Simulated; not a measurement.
# MnFePdSi, LDA: a self-consistent calculation at fixed positions

Program: an electronic-structure code (development build), plane waves with its own PAW datasets. The cell is a known structure type with other elements put in, at an estimated volume. It was generated, and needn't be a real material.

## Input

Lengths are in Å, energies in eV and positions fractional. Keys for the starting density, mixing and convergence are left out.

```yaml
crystal:
  lattice:
    - [3.91752165, 0.0, 0.0]
    - [0.0, 3.91752165, 0.0]
    - [0.0, 0.0, 3.91752165]
  atoms:
    - { symbol: Mn, position: [0.0, 0.0, 0.0], spin: 3.31, spin_axis: [0.0, 0.0, 1.0] }
    - { symbol: Fe, position: [0.0, 0.5, 0.5], spin: 2.94, spin_axis: [0.86603, 0.0, -0.5] }
    - { symbol: Pd, position: [0.5, 0.0, 0.5] }
    - { symbol: Si, position: [0.5, 0.5, 0.0] }
kpoints:
  mp_grid: { grid: [5, 5, 5], shift: [0.5, 0.5, 0.5] }
magnetization:
  noncollinear: true
  spin_orbit: false
scf:
  occupations: { method: fermi_dirac, width: 0.0579 }
hamiltonian:
  pseudopotentials: { kind: paw }
  xc: lda
basis:
  ecutwfc: 420
```

## Result

The moments were held by a constraint that the input above leaves out: spin_locking {"lock_directions": true}.

- Free energy: -15713.7298 eV per cell, -3928.4324 eV per atom (its zero depends on the PAW datasets)
- Energy extrapolated to zero smearing: -15713.6973 eV per cell
- Valence electrons: 53
- k-points at the start of the run: 27
- Spin: spinor wavefunctions
- Total spin moment of the cell: about (2.2, 0.0, 2.2) μB

Electrons near each atom are the smooth valence density's integral over a sphere (radii in Å: Mn 1.40, Fe 1.40, Pd 1.40, Si 1.40). The spheres may overlap, only waves up to 11 Å⁻¹ are summed, and the values aren't ionic charges. The spin moments are the program's own, under a smooth weight round each atom that overlaps its neighbours', so an atom can show some of a neighbour's spin and they needn't add up to the total.

| Atom | Electrons | Spin moment (x, y, z), μB |
|---|---|---|
| Mn 1 | 14.27 | 0.01, 0.00, 3.13 |
| Fe 2 | 15.42 | 2.05, 0.00, -1.17 |
| Pd 3 | 17.35 | 0.05, 0.00, 0.06 |
| Si 4 | 3.20 | -0.03, 0.00, -0.04 |

Long-wave Fourier components of the smooth valence density, as its integral over the cell times exp(-iG·r), in electrons:

| h k l | d, Å | Re | Im |
|---|---|---|---|
| 0 0 1 | 3.917 | -13.0 | 0.00 |
| 0 1 0 | 3.917 | 10.9 | 0.00 |
| 1 0 0 | 3.917 | 9.19 | 0.00 |
| 0 1 1 | 2.770 | 9.01 | 0.00 |
| 0 1 -1 | 2.770 | 9.01 | 0.00 |
| 1 0 1 | 2.770 | 9.04 | 0.00 |
| 1 0 -1 | 2.770 | 9.04 | 0.00 |
| 1 1 0 | 2.770 | -11.1 | 0.00 |
| 1 -1 0 | 2.770 | -11.1 | 0.00 |
| 1 1 1 | 2.262 | 26.7 | 0.00 |
| 1 1 -1 | 2.262 | 26.7 | 0.00 |
| 1 -1 1 | 2.262 | 26.7 | 0.00 |
| 1 -1 -1 | 2.262 | 26.7 | 0.00 |
| 0 0 2 | 1.959 | 22.6 | 0.00 |
